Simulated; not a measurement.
# Pr2H4N4, PBE +U: a self-consistent calculation at fixed positions

Program: an electronic-structure code (development build), plane waves with its own PAW datasets. The cell is a known structure type with other elements put in, at an estimated volume. It was generated, and needn't be a real material.

## Input

Lengths are in Å, energies in eV and positions fractional. Keys for the starting density, mixing and convergence are left out.

```yaml
crystal:
  lattice:
    - [-0.09454204, 0.0, 3.56265183]
    - [5.93007521, 0.0, 0.0]
    - [2.91776659, 5.35162059, 1.78132591]
  atoms:
    - { symbol: Pr, position: [0.84746, 0.84746, 0.30508] }
    - { symbol: Pr, position: [0.15254, 0.15254, 0.69492] }
    - { symbol: H, position: [0.162532, 0.675914, 0.67609] }
    - { symbol: H, position: [0.838622, 0.352004, 0.32391] }
    - { symbol: H, position: [0.832, 0.5, 0.0] }
    - { symbol: "N", position: [0.489, 0.115, 0.0] }
    - { symbol: "N", position: [0.2154, 0.5994, 0.5592] }
    - { symbol: "N", position: [0.7746, 0.1586, 0.4408] }
    - { symbol: H, position: [0.25, 0.666, 0.0] }
    - { symbol: "N", position: [0.942, 0.687, 0.0] }
kpoints:
  mp_grid: { grid: [5, 4, 4], shift: [0.5, 0.5, 0.5] }
magnetization:
  spin_polarized: true
scf:
  occupations: { method: fermi_dirac }
hamiltonian:
  pseudopotentials: { kind: paw }
  xc: pbe
  hubbard:
    projectors: all-electron-ortho-atomic
    sites: [{ species: Pr, l: f, u: 7.26, j: 0.82 }]
basis:
  ecutwfc: 420
```

## Result

- Free energy: -15470.4327 eV per cell, -1547.0433 eV per atom (its zero depends on the PAW datasets)
- Energy extrapolated to zero smearing: -15470.3940 eV per cell
- Valence electrons: 50
- k-points at the start of the run: 40
- Spin: collinear
- Total spin moment of the cell: about 2.0 μB

Electrons near each atom are the smooth valence density's integral over a sphere (radii in Å: Pr 1.40, H 0.66, N 1.02). The spheres may overlap, only waves up to 11 Å⁻¹ are summed, and the values aren't ionic charges. The spin moments are the program's own, from other spheres that don't overlap.

| Atom | Electrons | Spin moment, μB |
|---|---|---|
| Pr 1 | 10.56 | 1.80 |
| Pr 2 | 10.56 | 1.80 |
| H 3 | 0.98 | 0.00 |
| H 4 | 0.98 | 0.00 |
| H 5 | 0.73 | 0.00 |
| N 6 | 4.58 | -1.02 |
| N 7 | 5.10 | -0.09 |
| N 8 | 5.10 | -0.09 |
| H 9 | 0.82 | 0.00 |
| N 10 | 5.08 | -0.02 |

Long-wave Fourier components of the smooth valence density, as its integral over the cell times exp(-iG·r), in electrons:

| h k l | d, Å | Re | Im |
|---|---|---|---|
| 0 0 1 | 5.352 | -5.05 | 0.00 |
| 0 1 1 | 5.186 | 9.22 | 0.75 |
| 0 1 0 | 5.186 | 9.22 | 0.75 |
| 1 0 0 | 3.380 | 9.76 | 1.08 |
| 1 0 1 | 3.380 | 9.76 | 1.08 |
| 1 -1 0 | 3.090 | 1.83 | -1.60 |
| 0 1 2 | 3.057 | -6.90 | 4.05 |
| 0 1 -1 | 3.057 | -6.90 | 4.05 |
| 1 1 1 | 3.018 | 0.19 | -0.43 |
| 0 2 1 | 2.964 | 10.8 | 0.63 |
| 1 -1 -1 | 2.676 | -1.20 | -9.41 |
| 1 -1 1 | 2.676 | -1.20 | -9.41 |
| 0 0 2 | 2.676 | 3.98 | 0.00 |
| 1 1 0 | 2.629 | -2.90 | 8.05 |

This state isn't known to be the ground state. An open f shell has many self-consistent states, and a run often ends in a higher one.
